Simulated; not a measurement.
# V3LaFe2, r2SCAN +U with spin-orbit coupling: a self-consistent calculation at fixed positions

Program: an electronic-structure code (development build), plane waves with its own PAW datasets. The cell is a known structure type with other elements put in, at an estimated volume. It was generated, and needn't be a real material.

## Input

Lengths are in Å, energies in eV and positions fractional. Keys for the starting density, mixing and convergence are left out.

```yaml
crystal:
  lattice:
    - [5.116822, 0.0, 0.0]
    - [-2.558411, 4.431299, 0.0]
    - [0.0, 0.0, 4.018944]
  atoms:
    - { symbol: V, position: [0.5, 0.0, 0.5], spin: 2, spin_axis: [1.0, 0.0, 0.0] }
    - { symbol: V, position: [0.5, 0.5, 0.5], spin: 2, spin_axis: [1.0, 0.0, 0.0] }
    - { symbol: V, position: [0.0, 0.5, 0.5], spin: 2, spin_axis: [1.0, 0.0, 0.0] }
    - { symbol: La, position: [0.0, 0.0, 0.0] }
    - { symbol: Fe, position: [0.3333, 0.6667, 0.0], spin: 4, spin_axis: [1.0, 0.0, 0.0] }
    - { symbol: Fe, position: [0.6666, 0.3333, 0.0], spin: 4, spin_axis: [1.0, 0.0, 0.0] }
kpoints:
  mp_grid: { grid: [4, 4, 5], shift: [0.0, 0.0, 0.0] }
magnetization:
  noncollinear: true
  spin_orbit: true
scf:
  occupations: { method: fermi_dirac, width: 0.036 }
hamiltonian:
  pseudopotentials: { kind: paw_fr }
  xc: r2scan
  hubbard:
    projectors: all-electron-ortho-atomic
    sites:
      - { species: Fe, l: d, u_eff: 1.39 }
      - { species: V, l: d, u_eff: 4.29 }
basis:
  ecutwfc: 500
```

## Result

- Free energy: -23953.7597 eV per cell, -3992.2933 eV per atom (its zero depends on the PAW datasets)
- Energy extrapolated to zero smearing: -23953.7534 eV per cell
- Valence electrons: 82
- k-points at the start of the run: 27
- Spin: spinor wavefunctions
- Total spin moment of the cell: about (6.0, 0.0, 0.0) μB

Electrons near each atom are the smooth valence density's integral over a sphere (radii in Å: V 1.40, La 1.40, Fe 1.40). The spheres may overlap, only waves up to 11 Å⁻¹ are summed, and the values aren't ionic charges. The spin moments are the program's own, under a smooth weight round each atom that overlaps its neighbours', so an atom can show some of a neighbour's spin and they needn't add up to the total.

| Atom | Electrons | Spin moment (x, y, z), μB |
|---|---|---|
| V 1 | 12.64 | 2.94, 0.00, 0.00 |
| V 2 | 12.62 | 2.92, 0.00, 0.00 |
| V 3 | 12.62 | 2.92, 0.00, 0.00 |
| La 4 | 8.45 | 0.10, 0.00, 0.00 |
| Fe 5 | 16.00 | -2.34, 0.00, 0.00 |
| Fe 6 | 16.00 | -2.34, 0.00, 0.00 |

Eigenvalues of the Hubbard occupation matrices (spin and orbital together):

- V 1 3d: 0.03 0.03 0.03 0.06 0.07 0.56 0.74 0.78 0.82 0.85
- V 2 3d: 0.03 0.03 0.03 0.06 0.07 0.55 0.69 0.80 0.84 0.85
- V 3 3d: 0.03 0.03 0.03 0.06 0.07 0.55 0.69 0.80 0.84 0.85
- Fe 5 3d: 0.20 0.26 0.27 0.62 0.64 0.94 0.95 0.95 0.96 0.96
- Fe 6 3d: 0.20 0.26 0.27 0.62 0.64 0.94 0.95 0.95 0.96 0.96

Long-wave Fourier components of the smooth valence density, as its integral over the cell times exp(-iG·r), in electrons:

| h k l | d, Å | Re | Im |
|---|---|---|---|
| 0 1 0 | 4.431 | -17.3 | 0.00 |
| 1 0 0 | 4.431 | -17.3 | 0.00 |
| 1 -1 0 | 4.431 | -17.3 | 0.00 |
| 0 0 1 | 4.019 | 2.35 | 0.00 |
| 0 1 1 | 2.977 | 0.90 | 0.00 |
| 0 1 -1 | 2.977 | 0.90 | 0.00 |
| 1 0 1 | 2.977 | 0.92 | 0.00 |
| 1 0 -1 | 2.977 | 0.92 | 0.00 |
| 1 -1 1 | 2.977 | 0.92 | 0.00 |
| 1 -1 -1 | 2.977 | 0.92 | 0.00 |
| 1 1 0 | 2.558 | 16.0 | 0.01 |
| 1 -2 0 | 2.558 | 16.0 | 0.01 |
| 2 -1 0 | 2.558 | 16.1 | 0.01 |
| 0 2 0 | 2.216 | 12.3 | 0.00 |

This state isn't known to be the ground state.
